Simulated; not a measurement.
# ThAu2In, r2SCAN: a self-consistent calculation at fixed positions

Program: an electronic-structure code (development build), plane waves with its own PAW datasets. The cell is strained, with displaced atoms. It was generated, and needn't be a real material.

## Input

Lengths are in Å, energies in eV and positions fractional. Keys for the starting density, mixing and convergence are left out.

```yaml
crystal:
  lattice:
    - [0.002163, 3.601349, 3.600781]
    - [3.60671, -0.002916, 3.605861]
    - [3.601505, 3.601223, 0.002289]
  atoms:
    - { symbol: Th, position: [0.500823, 0.491404, 0.5059] }
    - { symbol: Au, position: [0.242979, 0.251822, 0.255136] }
    - { symbol: Au, position: [0.746963, 0.759564, 0.742021] }
    - { symbol: In, position: [0.998315, 0.009429, 0.998552] }
kpoints:
  mp_grid: { grid: [4, 4, 4], shift: [0.0, 0.5, 0.0] }
magnetization:
  spin_polarized: false
scf:
  occupations: { method: fermi_dirac, width: 0.0262 }
  lower_state_search: "off"
hamiltonian:
  pseudopotentials: { kind: paw }
  xc: r2scan
basis:
  ecutwfc: 500
```

## Result

- Free energy: -45186.1277 eV per cell, -11296.5319 eV per atom (its zero depends on the PAW datasets)
- Energy extrapolated to zero smearing: -45186.1249 eV per cell
- Valence electrons: 63
- k-points at the start of the run: 32
- Spin: not polarised

Electrons near each atom are the smooth valence density's integral over a sphere (radii in Å: Th 1.40, Au 1.40, In 1.40). The spheres may overlap, only waves up to 11 Å⁻¹ are summed, and the values aren't ionic charges.

| Atom | Electrons |
|---|---|
| Th 1 | 8.47 |
| Au 2 | 17.93 |
| Au 3 | 17.93 |
| In 4 | 11.42 |

Long-wave Fourier components of the smooth valence density, as its integral over the cell times exp(-iG·r), in electrons:

| h k l | d, Å | Re | Im |
|---|---|---|---|
| 0 1 0 | 4.165 | 3.95 | -0.94 |
| 1 1 1 | 4.161 | 3.36 | -0.45 |
| 1 0 0 | 4.157 | 3.61 | 0.15 |
| 0 0 1 | 4.157 | 2.04 | 0.31 |
| 0 1 1 | 3.603 | -13.1 | 0.39 |
| 1 0 1 | 3.603 | -13.1 | -1.16 |
| 1 1 0 | 3.602 | -13.1 | -0.05 |
| 1 2 1 | 2.550 | 28.8 | -1.09 |
| 1 -1 0 | 2.549 | 28.7 | 1.65 |
| 0 1 -1 | 2.548 | 28.7 | -1.10 |
| 1 1 2 | 2.546 | 28.8 | 0.01 |
| 2 1 1 | 2.546 | 28.8 | 0.56 |
| 1 0 -1 | 2.545 | 28.7 | 0.54 |
| 0 2 1 | 2.175 | 3.68 | -0.69 |

This state isn't known to be the ground state.
